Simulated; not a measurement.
# Ca2NaAlF6, a composed functional: a self-consistent calculation at fixed positions

Program: an electronic-structure code (development build), plane waves with its own PAW datasets. The cell is a known structure type with other elements put in, at an estimated volume. It was generated, and needn't be a real material.

## Input

Lengths are in Å, energies in eV and positions fractional. Keys for the starting density, mixing and convergence are left out.

```yaml
crystal:
  lattice:
    - [0.0, 3.909474, 3.909474]
    - [3.909474, 0.0, 3.909474]
    - [3.909474, 3.909474, 0.0]
  atoms:
    - { symbol: Ca, position: [0.25, 0.25, 0.25] }
    - { symbol: Ca, position: [0.75, 0.75, 0.75] }
    - { symbol: Na, position: [0.5, 0.5, 0.5] }
    - { symbol: Al, position: [0.0, 0.0, 0.0] }
    - { symbol: F, position: [0.7775, 0.2225, 0.2225] }
    - { symbol: F, position: [0.2225, 0.7775, 0.2225] }
    - { symbol: F, position: [0.2225, 0.7775, 0.7775] }
    - { symbol: F, position: [0.7775, 0.2225, 0.7775] }
    - { symbol: F, position: [0.2225, 0.2225, 0.7775] }
    - { symbol: F, position: [0.7775, 0.7775, 0.2225] }
kpoints:
  mp_grid: { grid: [2, 2, 2], shift: [0, 0, 0] }
magnetization:
  spin_polarized: false
scf:
  occupations: { method: fermi_dirac }
hamiltonian:
  pseudopotentials: { kind: paw }
  xc:
    exchange: pbe
    correlation: pbe
    exx: { coeff: 0.498, omega: 0.199 }
basis:
  ecutwfc: 420
```

## Result

The hybrid ran on the mesh above. Its free energy and density were then corrected to a 4×4×4 mesh, by adding the change that a PBE run showed between the two meshes.

- Free energy: -10519.6275 eV per cell, -1051.9627 eV per atom (its zero depends on the PAW datasets)
- Valence electrons: 74
- k-points at the start of the run: 3
- Spin: not polarised

Electrons near each atom are the smooth valence density's integral over a sphere (radii in Å: Ca 1.40, Na 1.40, Al 1.40, F 0.96). The spheres may overlap, only waves up to 11 Å⁻¹ are summed, and the values aren't ionic charges.

| Atom | Electrons |
|---|---|
| Ca 1 | 8.38 |
| Ca 2 | 8.38 |
| Na 3 | 8.73 |
| Al 4 | 6.14 |
| F 5 | 6.87 |
| F 6 | 6.87 |
| F 7 | 6.87 |
| F 8 | 6.87 |
| F 9 | 6.87 |
| F 10 | 6.87 |

Long-wave Fourier components of the smooth valence density, as its integral over the cell times exp(-iG·r), in electrons:

| h k l | d, Å | Re | Im |
|---|---|---|---|
| 0 0 1 | 4.514 | 0.22 | 0.00 |
| 0 1 0 | 4.514 | 0.22 | 0.00 |
| 1 0 0 | 4.514 | 0.22 | 0.00 |
| 1 1 1 | 4.514 | 0.22 | 0.00 |
| 0 1 1 | 3.909 | 7.76 | 0.00 |
| 1 0 1 | 3.909 | 7.76 | 0.00 |
| 1 1 0 | 3.909 | 7.76 | 0.00 |
| 0 1 -1 | 2.764 | 7.80 | 0.00 |
| 1 0 -1 | 2.764 | 7.80 | 0.00 |
| 1 1 2 | 2.764 | 7.80 | 0.00 |
| 1 2 1 | 2.764 | 7.80 | 0.00 |
| 1 -1 0 | 2.764 | 7.80 | 0.00 |
| 2 1 1 | 2.764 | 7.80 | 0.00 |
| 0 1 2 | 2.357 | -7.33 | 0.00 |

This state isn't known to be the ground state.
